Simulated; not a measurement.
# K3Au3Sb2, r2SCAN: a self-consistent calculation at fixed positions

Program: an electronic-structure code (development build), plane waves with its own PAW datasets. The cell is strained, with displaced atoms. It was generated, and needn't be a real material.

## Input

Lengths are in Å, energies in eV and positions fractional. Keys for the starting density, mixing and convergence are left out.

```yaml
crystal:
  lattice:
    - [6.350492, 0.009354, -0.000172]
    - [-3.167145, 5.489403, -0.001162]
    - [-3.172745, 1.825015, 7.340258]
  atoms:
    - { symbol: K, position: [0.520576, 0.511725, 0.532771] }
    - { symbol: Au, position: [0.489939, 0.949906, 0.055242] }
    - { symbol: Au, position: [0.924512, 0.489497, 0.035191] }
    - { symbol: Au, position: [0.494699, 0.461375, 0.028177] }
    - { symbol: Sb, position: [0.216588, 0.703184, 0.730471] }
    - { symbol: Sb, position: [0.738026, 0.279766, 0.24457] }
    - { symbol: K, position: [0.039935, 0.933533, 0.218647] }
    - { symbol: K, position: [0.887217, 0.022948, 0.749084] }
kpoints:
  mp_grid: { grid: [4, 4, 3], shift: [0.5, 0.5, 0.5] }
magnetization:
  spin_polarized: false
scf:
  occupations: { method: fermi_dirac }
  lower_state_search: "off"
hamiltonian:
  pseudopotentials: { kind: paw }
  xc: r2scan
basis:
  ecutwfc: 500
```

## Result

- Free energy: -57115.5546 eV per cell, -7139.4443 eV per atom (its zero depends on the PAW datasets)
- Energy extrapolated to zero smearing: -57115.5538 eV per cell
- Valence electrons: 114
- k-points at the start of the run: 24
- Spin: not polarised

Electrons near each atom are the smooth valence density's integral over a sphere (radii in Å: K 1.40, Au 1.40, Sb 1.40). The spheres may overlap, only waves up to 11 Å⁻¹ are summed, and the values aren't ionic charges.

| Atom | Electrons |
|---|---|
| K 1 | 7.80 |
| Au 2 | 17.83 |
| Au 3 | 18.33 |
| Au 4 | 18.18 |
| Sb 5 | 13.08 |
| Sb 6 | 14.21 |
| K 7 | 7.84 |
| K 8 | 7.83 |

Long-wave Fourier components of the smooth valence density, as its integral over the cell times exp(-iG·r), in electrons:

| h k l | d, Å | Re | Im |
|---|---|---|---|
| 0 0 1 | 7.341 | 43.2 | -11.1 |
| 1 0 0 | 5.341 | -11.0 | 9.75 |
| 0 1 0 | 5.331 | -15.9 | 2.20 |
| 1 -1 -1 | 5.328 | -3.88 | -12.6 |
| 1 0 -1 | 4.925 | -27.7 | 0.41 |
| 0 1 1 | 4.915 | -27.0 | -2.88 |
| 1 -1 0 | 4.914 | -21.3 | -7.16 |
| 1 0 1 | 3.892 | 8.32 | 10.8 |
| 0 1 -1 | 3.890 | 9.53 | -0.86 |
| 1 -1 -2 | 3.888 | 11.2 | -13.2 |
| 0 0 2 | 3.670 | 9.15 | -27.3 |
| 1 0 -2 | 3.440 | -27.3 | -5.26 |
| 1 -1 1 | 3.436 | -26.0 | -0.32 |
| 0 1 2 | 3.436 | -20.9 | 2.01 |

This state isn't known to be the ground state.
